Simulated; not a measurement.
# Cd4F7, PBE: a self-consistent calculation at fixed positions

Program: an electronic-structure code (development build), plane waves with its own PAW datasets. The cell is a crystal's, with a point defect. It was generated, and needn't be a real material.

## Input

Lengths are in Å, energies in eV and positions fractional. Keys for the starting density, mixing and convergence are left out.

```yaml
crystal:
  lattice:
    - [-5.319517, -0.024444, 0.050762]
    - [-0.050762, -0.030394, 5.361165]
    - [2.658821, 5.30336, 2.624808]
  atoms:
    - { symbol: Cd, position: [0.989561, 0.032958, 0.007822] }
    - { symbol: Cd, position: [0.499369, 0.459241, 0.02209] }
    - { symbol: Cd, position: [0.752736, 0.736339, 0.491942] }
    - { symbol: Cd, position: [0.30013, 0.264055, 0.533451] }
    - { symbol: F, position: [0.809067, 0.114801, 0.241677] }
    - { symbol: F, position: [0.677151, 0.834419, 0.80265] }
    - { symbol: F, position: [0.173759, 0.299503, 0.787768] }
    - { symbol: F, position: [0.645838, 0.401221, 0.774938] }
    - { symbol: F, position: [0.073568, 0.925856, 0.700289] }
    - { symbol: F, position: [0.894337, 0.653204, 0.219626] }
    - { symbol: F, position: [0.430012, 0.127142, 0.275435] }
kpoints:
  mp_grid: { grid: [4, 4, 4], shift: [0.0, 0.0, 0.0] }
magnetization:
  spin_polarized: false
scf:
  occupations: { method: fermi_dirac }
  lower_state_search: "off"
hamiltonian:
  pseudopotentials: { kind: paw }
  xc: pbe
basis:
  ecutwfc: 420
```

## Result

- Free energy: -38675.6586 eV per cell, -3515.9690 eV per atom (its zero depends on the PAW datasets)
- Energy extrapolated to zero smearing: -38675.6391 eV per cell
- Valence electrons: 129
- k-points at the start of the run: 36
- Spin: not polarised

Electrons near each atom are the smooth valence density's integral over a sphere (radii in Å: Cd 1.40, F 0.96). The spheres may overlap, only waves up to 11 Å⁻¹ are summed, and the values aren't ionic charges.

| Atom | Electrons |
|---|---|
| Cd 1 | 18.72 |
| Cd 2 | 18.87 |
| Cd 3 | 18.64 |
| Cd 4 | 18.60 |
| F 5 | 6.79 |
| F 6 | 6.70 |
| F 7 | 6.75 |
| F 8 | 6.75 |
| F 9 | 6.68 |
| F 10 | 6.68 |
| F 11 | 6.74 |

Long-wave Fourier components of the smooth valence density, as its integral over the cell times exp(-iG·r), in electrons:

| h k l | d, Å | Re | Im |
|---|---|---|---|
| 0 0 1 | 5.306 | 3.41 | 5.33 |
| 0 1 0 | 4.806 | 4.78 | -12.5 |
| 1 0 -1 | 4.772 | -4.88 | 2.94 |
| 0 1 1 | 4.763 | 1.56 | -10.4 |
| 1 0 0 | 4.738 | -1.33 | 11.3 |
| 1 1 0 | 3.812 | -5.61 | 11.1 |
| 1 -1 -1 | 3.740 | 4.82 | -5.64 |
| 1 1 -1 | 3.117 | 41.6 | -3.93 |
| 1 1 1 | 3.075 | 56.0 | -2.01 |
| 1 -1 0 | 3.059 | 60.2 | -11.1 |
| 1 -1 -2 | 3.055 | 53.0 | 10.4 |
| 0 1 -1 | 2.968 | -1.20 | -3.50 |
| 1 0 -2 | 2.958 | 1.90 | -1.65 |
| 0 1 2 | 2.937 | -10.4 | 1.35 |

This state isn't known to be the ground state.
